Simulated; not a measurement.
# C2H4Br2F2, a composed functional: a self-consistent calculation at fixed positions

Program: an electronic-structure code (development build), plane waves with its own PAW datasets. The cell is a known structure type with other elements put in, then strained and with its atoms displaced. It was generated, and needn't be a real material.

## Input

Lengths are in Å, energies in eV and positions fractional. Keys for the starting density, mixing and convergence are left out.

```yaml
crystal:
  lattice:
    - [7.09237, -0.061992, -0.015482]
    - [-0.037993, 4.295073, 0.027049]
    - [-1.654702, 0.04547, 5.022661]
  atoms:
    - { symbol: C, position: [0.189812, 0.863547, 0.34777] }
    - { symbol: C, position: [0.806076, 0.367762, 0.649651] }
    - { symbol: H, position: [0.151166, 0.605003, 0.291208] }
    - { symbol: H, position: [0.85092, 0.116159, 0.714615] }
    - { symbol: H, position: [0.264824, 0.896728, 0.569042] }
    - { symbol: H, position: [0.731572, 0.390746, 0.417156] }
    - { symbol: Br, position: [0.368851, 0.992835, 0.172646] }
    - { symbol: Br, position: [0.633575, 0.490807, 0.830751] }
    - { symbol: F, position: [0.019467, 0.039193, 0.269027] }
    - { symbol: F, position: [0.98566, 0.542267, 0.736931] }
kpoints:
  mp_grid: { grid: [3, 4, 4], shift: [0.0, 0.5, 0.0] }
magnetization:
  spin_polarized: false
scf:
  occupations: { method: cold, width: 0.1462 }
  lower_state_search: "off"
hamiltonian:
  pseudopotentials: { kind: paw }
  xc: { exchange: { slater: 0.58, b88: 0.42 }, correlation: pbe }
basis:
  ecutwfc: 420
```

## Result

- Free energy: -7564.5172 eV per cell, -756.4517 eV per atom (its zero depends on the PAW datasets)
- Energy extrapolated to zero smearing: -7564.5172 eV per cell
- Valence electrons: 40
- k-points at the start of the run: 24
- Spin: not polarised

Electrons near each atom are the smooth valence density's integral over a sphere (radii in Å: C 1.06, H 0.66, Br 1.40, F 0.96). The spheres may overlap, only waves up to 11 Å⁻¹ are summed, and the values aren't ionic charges.

| Atom | Electrons |
|---|---|
| C 1 | 4.59 |
| C 2 | 4.45 |
| H 3 | 0.78 |
| H 4 | 0.80 |
| H 5 | 0.81 |
| H 6 | 0.76 |
| Br 7 | 6.26 |
| Br 8 | 6.25 |
| F 9 | 6.80 |
| F 10 | 6.76 |

Long-wave Fourier components of the smooth valence density, as its integral over the cell times exp(-iG·r), in electrons:

| h k l | d, Å | Re | Im |
|---|---|---|---|
| 1 0 0 | 6.731 | 8.72 | -0.14 |
| 0 0 1 | 5.019 | -2.04 | -0.10 |
| 1 0 -1 | 4.815 | 7.22 | 0.04 |
| 0 1 0 | 4.294 | -0.04 | 0.06 |
| 1 -1 0 | 3.642 | -5.33 | -10.3 |
| 1 1 0 | 3.599 | 5.23 | -9.84 |
| 1 0 1 | 3.526 | -14.7 | 0.19 |
| 2 0 0 | 3.365 | 5.00 | -0.45 |
| 2 0 -1 | 3.320 | 2.19 | 0.09 |
| 0 1 1 | 3.283 | 0.66 | -17.6 |
| 0 1 -1 | 3.243 | -1.09 | 17.4 |
| 1 -1 -1 | 3.239 | 1.26 | 7.52 |
| 1 1 -1 | 3.172 | -1.29 | 7.55 |
| 1 1 1 | 2.728 | -4.07 | -6.70 |

This state isn't known to be the ground state.
